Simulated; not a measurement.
# Pb4As2O6Cl4, r2SCAN: a self-consistent calculation at fixed positions

Program: an electronic-structure code (development build), plane waves with its own PAW datasets. The cell is disordered. It was generated, and needn't be a real material.

## Input

Lengths are in Å, energies in eV and positions fractional. Keys for the starting density, mixing and convergence are left out.

```yaml
crystal:
  lattice:
    - [6.535819, 1.216713, 1.164851]
    - [2.070136, 7.46447, -0.978675]
    - [-0.185675, -1.528378, 7.702428]
  atoms:
    - { symbol: Pb, position: [0.285593, 0.266604, 0.91086] }
    - { symbol: Pb, position: [0.862583, 0.547908, 0.345471] }
    - { symbol: Pb, position: [0.721029, 0.404865, 0.949399] }
    - { symbol: Pb, position: [0.468416, 0.436842, 0.607871] }
    - { symbol: As, position: [0.873572, 0.746813, 0.959152] }
    - { symbol: As, position: [0.804252, 0.959278, 0.695712] }
    - { symbol: O, position: [0.82535, 0.116459, 0.110805] }
    - { symbol: O, position: [0.470453, 0.364883, 0.234023] }
    - { symbol: O, position: [0.679047, 0.951801, 0.316865] }
    - { symbol: O, position: [0.178726, 0.671595, 0.455042] }
    - { symbol: O, position: [0.266792, 0.007099, 0.560182] }
    - { symbol: O, position: [0.633545, 0.720398, 0.724827] }
    - { symbol: Cl, position: [0.217197, 0.690611, 0.149652] }
    - { symbol: Cl, position: [0.947035, 0.080448, 0.414613] }
    - { symbol: Cl, position: [0.284008, 0.00449, 0.12721] }
    - { symbol: Cl, position: [0.046962, 0.374794, 0.62359] }
kpoints:
  mp_grid: { grid: [3, 3, 3], shift: [0.0, 0.5, 0.0] }
magnetization:
  spin_polarized: false
scf:
  occupations: { method: fermi_dirac, width: 0.0293 }
  lower_state_search: "off"
hamiltonian:
  pseudopotentials: { kind: paw }
  xc: r2scan
basis:
  ecutwfc: 500
```

## Result

- Free energy: -65134.2357 eV per cell, -4070.8897 eV per atom (its zero depends on the PAW datasets)
- Energy extrapolated to zero smearing: -65134.2151 eV per cell
- Valence electrons: 150
- k-points at the start of the run: 14
- Spin: not polarised

Electrons near each atom are the smooth valence density's integral over a sphere (radii in Å: Pb 1.40, As 1.40, O 0.95, Cl 1.28). The spheres may overlap, only waves up to 11 Å⁻¹ are summed, and the values aren't ionic charges.

| Atom | Electrons |
|---|---|
| Pb 1 | 11.78 |
| Pb 2 | 11.68 |
| Pb 3 | 11.81 |
| Pb 4 | 11.70 |
| As 5 | 13.35 |
| As 6 | 13.40 |
| O 7 | 5.25 |
| O 8 | 5.26 |
| O 9 | 5.24 |
| O 10 | 5.30 |
| O 11 | 5.22 |
| O 12 | 5.35 |
| Cl 13 | 6.09 |
| Cl 14 | 5.98 |
| Cl 15 | 6.07 |
| Cl 16 | 6.14 |

Long-wave Fourier components of the smooth valence density, as its integral over the cell times exp(-iG·r), in electrons:

| h k l | d, Å | Re | Im |
|---|---|---|---|
| 0 0 1 | 7.164 | 3.30 | 7.38 |
| 0 1 0 | 6.543 | -7.46 | -0.34 |
| 0 1 -1 | 6.215 | -4.50 | -4.16 |
| 1 1 0 | 6.014 | -4.09 | 17.1 |
| 1 0 0 | 5.923 | 8.81 | 19.4 |
| 1 0 1 | 5.349 | -5.95 | 0.64 |
| 1 1 -1 | 4.810 | -3.07 | 7.99 |
| 1 1 1 | 4.426 | -11.6 | -6.07 |
| 0 1 1 | 4.090 | 0.95 | -2.26 |
| 1 0 -1 | 4.048 | 6.58 | 11.0 |
| 1 -1 1 | 3.905 | -4.63 | 7.75 |
| 0 1 -2 | 3.852 | -6.44 | 8.87 |
| 1 2 -1 | 3.724 | 2.05 | 7.12 |
| 1 2 0 | 3.689 | -10.2 | -3.38 |

This state isn't known to be the ground state.
